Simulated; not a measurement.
# H2Si2Ga2Ca2, r2SCAN: a self-consistent calculation at fixed positions

Program: an electronic-structure code (development build), plane waves with its own PAW datasets. The cell is strained, with displaced atoms. It was generated, and needn't be a real material.

## Input

Lengths are in Å, energies in eV and positions fractional. Keys for the starting density, mixing and convergence are left out.

```yaml
crystal:
  lattice:
    - [6.16511, 3.530115, -0.026268]
    - [-2.065925, 3.548973, -0.005998]
    - [-0.011799, -0.014875, 4.838043]
  atoms:
    - { symbol: H, position: [0.323118, 0.009668, 0.920901] }
    - { symbol: H, position: [0.838269, 0.467065, 0.930153] }
    - { symbol: Si, position: [0.191745, 0.517714, 0.440313] }
    - { symbol: Si, position: [0.666191, 0.029701, 0.44938] }
    - { symbol: Ga, position: [0.334484, 0.025877, 0.600229] }
    - { symbol: Ga, position: [0.825328, 0.501616, 0.563133] }
    - { symbol: Ca, position: [0.992091, 0.99641, 0.00299] }
    - { symbol: Ca, position: [0.480425, 0.530721, 0.996817] }
kpoints:
  mp_grid: { grid: [3, 5, 4], shift: [0.0, 0.0, 0.5] }
magnetization:
  spin_polarized: false
scf:
  occupations: { method: gaussian, width: 0.2769 }
  lower_state_search: "off"
hamiltonian:
  pseudopotentials: { kind: paw }
  xc: r2scan
basis:
  ecutwfc: 500
```

## Result

- Free energy: -12537.0325 eV per cell, -1567.1291 eV per atom (its zero depends on the PAW datasets)
- Energy extrapolated to zero smearing: -12537.0306 eV per cell
- Valence electrons: 56
- k-points at the start of the run: 30
- Spin: not polarised

Electrons near each atom are the smooth valence density's integral over a sphere (radii in Å: H 0.66, Si 1.40, Ga 1.40, Ca 1.40). The spheres may overlap, only waves up to 11 Å⁻¹ are summed, and the values aren't ionic charges.

| Atom | Electrons |
|---|---|
| H 1 | 0.73 |
| H 2 | 0.67 |
| Si 3 | 3.33 |
| Si 4 | 3.39 |
| Ga 5 | 12.49 |
| Ga 6 | 12.24 |
| Ca 7 | 8.40 |
| Ca 8 | 8.43 |

Long-wave Fourier components of the smooth valence density, as its integral over the cell times exp(-iG·r), in electrons:

| h k l | d, Å | Re | Im |
|---|---|---|---|
| 1 0 0 | 7.104 | -0.95 | -0.57 |
| 0 0 1 | 4.838 | -7.21 | 9.85 |
| 0 1 0 | 4.106 | -0.04 | -0.48 |
| 1 0 -1 | 4.013 | -1.34 | -0.24 |
| 1 0 1 | 3.985 | 1.91 | -3.16 |
| 1 -1 0 | 3.566 | 1.52 | -14.4 |
| 2 0 0 | 3.552 | -1.16 | 17.6 |
| 1 1 0 | 3.544 | -0.05 | -14.5 |
| 0 1 -1 | 3.135 | 0.32 | 0.57 |
| 0 1 1 | 3.126 | 2.11 | 4.00 |
| 2 0 -1 | 2.873 | 27.7 | -4.23 |
| 1 -1 -1 | 2.872 | 7.97 | 16.7 |
| 1 -1 1 | 2.869 | 26.0 | 10.0 |
| 1 1 -1 | 2.868 | 10.8 | 15.0 |

This state isn't known to be the ground state.
